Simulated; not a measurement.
# Ir4Si4Na4, PBE: a self-consistent calculation at fixed positions

Program: an electronic-structure code (development build), plane waves with its own PAW datasets. The cell is disordered. It was generated, and needn't be a real material.

## Input

Lengths are in Å, energies in eV and positions fractional. Keys for the starting density, mixing and convergence are left out.

```yaml
crystal:
  lattice:
    - [7.111824, -0.309868, 0.353207]
    - [0.520087, 6.818444, -0.964107]
    - [0.169075, 1.076092, 5.226663]
  atoms:
    - { symbol: Ir, position: [0.847378, 0.773919, 0.596534] }
    - { symbol: Ir, position: [0.852184, 0.452938, 0.303493] }
    - { symbol: Ir, position: [0.280388, 0.128699, 0.129199] }
    - { symbol: Ir, position: [0.216274, 0.911606, 0.582726] }
    - { symbol: Si, position: [0.962166, 0.230458, 0.933956] }
    - { symbol: Si, position: [0.524213, 0.396192, 0.001478] }
    - { symbol: Si, position: [0.108733, 0.522775, 0.735674] }
    - { symbol: Si, position: [0.444158, 0.187328, 0.676565] }
    - { symbol: Na, position: [0.504411, 0.793915, 0.936236] }
    - { symbol: Na, position: [0.015991, 0.815489, 0.076305] }
    - { symbol: Na, position: [0.677199, 0.079061, 0.270021] }
    - { symbol: Na, position: [0.454886, 0.564698, 0.460527] }
kpoints:
  mp_grid: { grid: [3, 3, 4], shift: [0.0, 0.0, 0.0] }
magnetization:
  spin_polarized: false
scf:
  occupations: { method: fermi_dirac }
  lower_state_search: "off"
hamiltonian:
  pseudopotentials: { kind: paw }
  xc: pbe
basis:
  ecutwfc: 420
```

## Result

- Free energy: -56221.6313 eV per cell, -4685.1359 eV per atom (its zero depends on the PAW datasets)
- Energy extrapolated to zero smearing: -56221.4454 eV per cell
- Valence electrons: 120
- k-points at the start of the run: 19
- Spin: not polarised

Electrons near each atom are the smooth valence density's integral over a sphere (radii in Å: Ir 1.40, Si 1.40, Na 1.40). The spheres may overlap, only waves up to 11 Å⁻¹ are summed, and the values aren't ionic charges.

| Atom | Electrons |
|---|---|
| Ir 1 | 15.68 |
| Ir 2 | 15.58 |
| Ir 3 | 15.73 |
| Ir 4 | 15.64 |
| Si 5 | 3.05 |
| Si 6 | 3.08 |
| Si 7 | 2.99 |
| Si 8 | 3.12 |
| Na 9 | 8.41 |
| Na 10 | 8.46 |
| Na 11 | 8.46 |
| Na 12 | 8.43 |

Long-wave Fourier components of the smooth valence density, as its integral over the cell times exp(-iG·r), in electrons:

| h k l | d, Å | Re | Im |
|---|---|---|---|
| 1 0 0 | 7.108 | 6.11 | -2.53 |
| 0 1 0 | 6.890 | 12.4 | 15.1 |
| 0 0 1 | 5.315 | -9.67 | -12.9 |
| 1 1 0 | 4.999 | -7.54 | -12.3 |
| 1 -1 0 | 4.896 | 3.91 | -29.6 |
| 1 0 1 | 4.407 | 3.27 | -8.74 |
| 0 1 1 | 4.343 | -13.5 | -8.61 |
| 1 0 -1 | 4.120 | -13.1 | -7.18 |
| 0 1 -1 | 4.085 | 28.7 | -18.0 |
| 1 1 1 | 3.827 | -14.1 | 1.64 |
| 1 -1 1 | 3.607 | -6.26 | 14.9 |
| 1 -1 -1 | 3.595 | 5.09 | -3.48 |
| 2 0 0 | 3.554 | -8.21 | 17.7 |
| 1 1 -1 | 3.480 | -4.81 | -5.67 |

This state isn't known to be the ground state.
